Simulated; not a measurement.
# AlFe, a composed functional: a self-consistent calculation at fixed positions

Program: an electronic-structure code (development build), plane waves with its own PAW datasets. The cell is a known structure type with other elements put in, at an estimated volume. It was generated, and needn't be a real material.

## Input

Lengths are in Å, energies in eV and positions fractional. Keys for the starting density, mixing and convergence are left out.

```yaml
crystal:
  lattice:
    - [0.0, 2.086475, 2.086475]
    - [2.086475, 0.0, 2.086475]
    - [2.086475, 2.086475, 0.0]
  atoms:
    - { symbol: Al, position: [0.5, 0.5, 0.5] }
    - { symbol: Fe, position: [0.0, 0.0, 0.0], spin: 4.0 }
kpoints:
  mp_grid: { grid: [7, 7, 7], shift: [0, 0, 0] }
magnetization:
  spin_polarized: true
scf:
  occupations: { method: fermi_dirac }
hamiltonian:
  pseudopotentials: { kind: paw }
  xc: { exchange: pbe, correlation: pbe, exx: { coeff: 0.217 } }
basis:
  ecutwfc: 420
```

## Result

- Free energy: -5013.1250 eV per cell, -2506.5625 eV per atom (its zero depends on the PAW datasets)
- Energy extrapolated to zero smearing: -5013.1177 eV per cell
- Valence electrons: 19
- k-points at the start of the run: 20
- Spin: collinear
- Total spin moment of the cell: about 1.5 μB

Electrons near each atom are the smooth valence density's integral over a sphere (radii in Å: Al 1.40, Fe 1.40). The spheres may overlap, only waves up to 11 Å⁻¹ are summed, and the values aren't ionic charges. The spin moments are the program's own, from other spheres that don't overlap.

| Atom | Electrons | Spin moment, μB |
|---|---|---|
| Al 1 | 4.34 | -0.04 |
| Fe 2 | 17.07 | 1.52 |

Long-wave Fourier components of the smooth valence density, as its integral over the cell times exp(-iG·r), in electrons:

| h k l | d, Å | Re | Im |
|---|---|---|---|
| 0 0 1 | 2.409 | 9.86 | 0.00 |
| 0 1 0 | 2.409 | 9.86 | 0.00 |
| 1 0 0 | 2.409 | 9.86 | 0.00 |
| 1 1 1 | 2.409 | 9.86 | 0.00 |
| 0 1 1 | 2.087 | 8.70 | 0.00 |
| 1 0 1 | 2.087 | 8.70 | 0.00 |
| 1 1 0 | 2.087 | 8.70 | 0.00 |
| 1 2 1 | 1.475 | 5.66 | 0.00 |
| 2 1 1 | 1.475 | 5.66 | 0.00 |
| 0 1 -1 | 1.475 | 5.66 | 0.00 |
| 1 0 -1 | 1.475 | 5.66 | 0.00 |
| 1 1 2 | 1.475 | 5.66 | 0.00 |
| 1 -1 0 | 1.475 | 5.66 | 0.00 |
| 0 1 2 | 1.258 | 4.49 | 0.00 |

This state isn't known to be the ground state.
